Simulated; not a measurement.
# Ir2Cd4Na6O12, r2SCAN: a self-consistent calculation at fixed positions

Program: an electronic-structure code (development build), plane waves with its own PAW datasets. The cell is a slab in vacuum. It was generated, and needn't be a real material.

## Input

Lengths are in Å, energies in eV and positions fractional. Keys for the starting density, mixing and convergence are left out.

```yaml
crystal:
  lattice:
    - [5.762392, 0.0, 0.0]
    - [1.285772, 5.51514, 0.0]
    - [0.0, 0.0, 26.02211929]
  atoms:
    - { symbol: Ir, position: [0.010795, 0.015366, 0.32664519], spin: 1.0 }
    - { symbol: Ir, position: [0.291083, 0.517007, 0.50798446], spin: 1.0 }
    - { symbol: Cd, position: [0.104819, 0.508076, 0.38951554], spin: 0.0 }
    - { symbol: Cd, position: [0.392567, 0.024837, 0.56765236], spin: 0.0 }
    - { symbol: Cd, position: [0.186665, 0.024947, 0.44956077], spin: 0.0 }
    - { symbol: Cd, position: [0.486199, 0.519115, 0.62449444], spin: 0.0 }
    - { symbol: Na, position: [0.653482, 0.267055, 0.41786325], spin: 0.0 }
    - { symbol: Na, position: [0.954469, 0.756987, 0.59554355], spin: 0.0 }
    - { symbol: Na, position: [0.558288, 0.764244, 0.36156995], spin: 0.0 }
    - { symbol: Na, position: [0.855599, 0.266407, 0.53732437], spin: 0.0 }
    - { symbol: Na, position: [0.752645, 0.770823, 0.47816393], spin: 0.0 }
    - { symbol: Na, position: [0.034312, 0.271115, 0.65692802], spin: 0.0 }
    - { symbol: O, position: [0.491525, 0.201324, 0.496686], spin: 0.0 }
    - { symbol: O, position: [0.774214, 0.693373, 0.67335481], spin: 0.0 }
    - { symbol: O, position: [0.904989, 0.907652, 0.39480432], spin: 0.0 }
    - { symbol: O, position: [0.186905, 0.414182, 0.57270082], spin: 0.0 }
    - { symbol: O, position: [0.816134, 0.350302, 0.3407192], spin: 0.0 }
    - { symbol: O, position: [0.093764, 0.838389, 0.51831481], spin: 0.0 }
    - { symbol: O, position: [0.400934, 0.635058, 0.44269659], spin: 0.0 }
    - { symbol: O, position: [0.674054, 0.141639, 0.62224907], spin: 0.0 }
    - { symbol: O, position: [0.022896, 0.420605, 0.4676098], spin: 0.0 }
    - { symbol: O, position: [0.312196, 0.914839, 0.64743219], spin: 0.0 }
    - { symbol: O, position: [0.290148, 0.132128, 0.3698615], spin: 0.0 }
    - { symbol: O, position: [0.56138, 0.628223, 0.54763682], spin: 0.0 }
kpoints:
  mp_grid: { grid: [3, 3, 1], shift: [0.5, 0.0, 0.0] }
magnetization:
  spin_polarized: true
scf:
  occupations: { method: fermi_dirac }
hamiltonian:
  pseudopotentials: { kind: paw }
  xc: r2scan
efield:
  axis: 3
  dipole_correction: true
basis:
  ecutwfc: 500
```

## Result

- Free energy: -72714.1523 eV per cell, -3029.7563 eV per atom (its zero depends on the PAW datasets)
- Energy extrapolated to zero smearing: -72714.0565 eV per cell
- Valence electrons: 240
- k-points at the start of the run: 5
- Spin: collinear

Electrons near each atom are the smooth valence density's integral over a sphere (radii in Å: Ir 1.40, Cd 1.40, Na 1.40, O 0.95). The spheres may overlap, only waves up to 11 Å⁻¹ are summed, and the values aren't ionic charges. The spin moments are the program's own, from other spheres that don't overlap.

| Atom | Electrons | Spin moment, μB |
|---|---|---|
| Ir 1 | 15.75 | -0.12 |
| Ir 2 | 16.61 | 0.83 |
| Cd 3 | 18.76 | 0.00 |
| Cd 4 | 18.78 | 0.02 |
| Cd 5 | 18.80 | 0.01 |
| Cd 6 | 18.75 | 0.03 |
| Na 7 | 8.47 | 0.00 |
| Na 8 | 8.50 | 0.00 |
| Na 9 | 8.30 | 0.00 |
| Na 10 | 8.42 | 0.00 |
| Na 11 | 8.46 | 0.00 |
| Na 12 | 8.25 | 0.00 |
| O 13 | 5.72 | 0.17 |
| O 14 | 5.30 | 1.06 |
| O 15 | 5.63 | -0.01 |
| O 16 | 5.74 | 0.15 |
| O 17 | 5.55 | 0.07 |
| O 18 | 5.73 | 0.15 |
| O 19 | 5.69 | 0.09 |
| O 20 | 5.49 | 0.46 |
| O 21 | 5.71 | 0.05 |
| O 22 | 5.41 | 0.73 |
| O 23 | 5.57 | -0.04 |
| O 24 | 5.68 | 0.06 |

Long-wave Fourier components of the smooth valence density, as its integral over the cell times exp(-iG·r), in electrons:

| h k l | d, Å | Re | Im |
|---|---|---|---|
| 0 0 1 | 26.022 | -192 | -5.82 |
| 0 0 2 | 13.011 | 82.1 | 4.44 |
| 0 0 3 | 8.674 | 13.4 | 2.31 |
| 0 0 4 | 6.505 | -44.9 | -6.27 |
| 1 0 0 | 5.612 | 7.16 | -31.7 |
| 0 1 0 | 5.515 | -1.75 | -1.96 |
| 1 0 1 | 5.486 | -2.91 | 3.50 |
| 1 0 -1 | 5.486 | 2.22 | 58.7 |
| 0 1 1 | 5.395 | 0.43 | -10.9 |
| 0 1 -1 | 5.395 | 7.48 | 13.6 |
| 0 0 5 | 5.204 | 21.2 | 3.28 |
| 1 0 2 | 5.153 | -7.63 | 9.41 |
| 1 0 -2 | 5.153 | -14.9 | -64.2 |
| 0 1 2 | 5.078 | -3.17 | 11.0 |

This state isn't known to be the ground state.
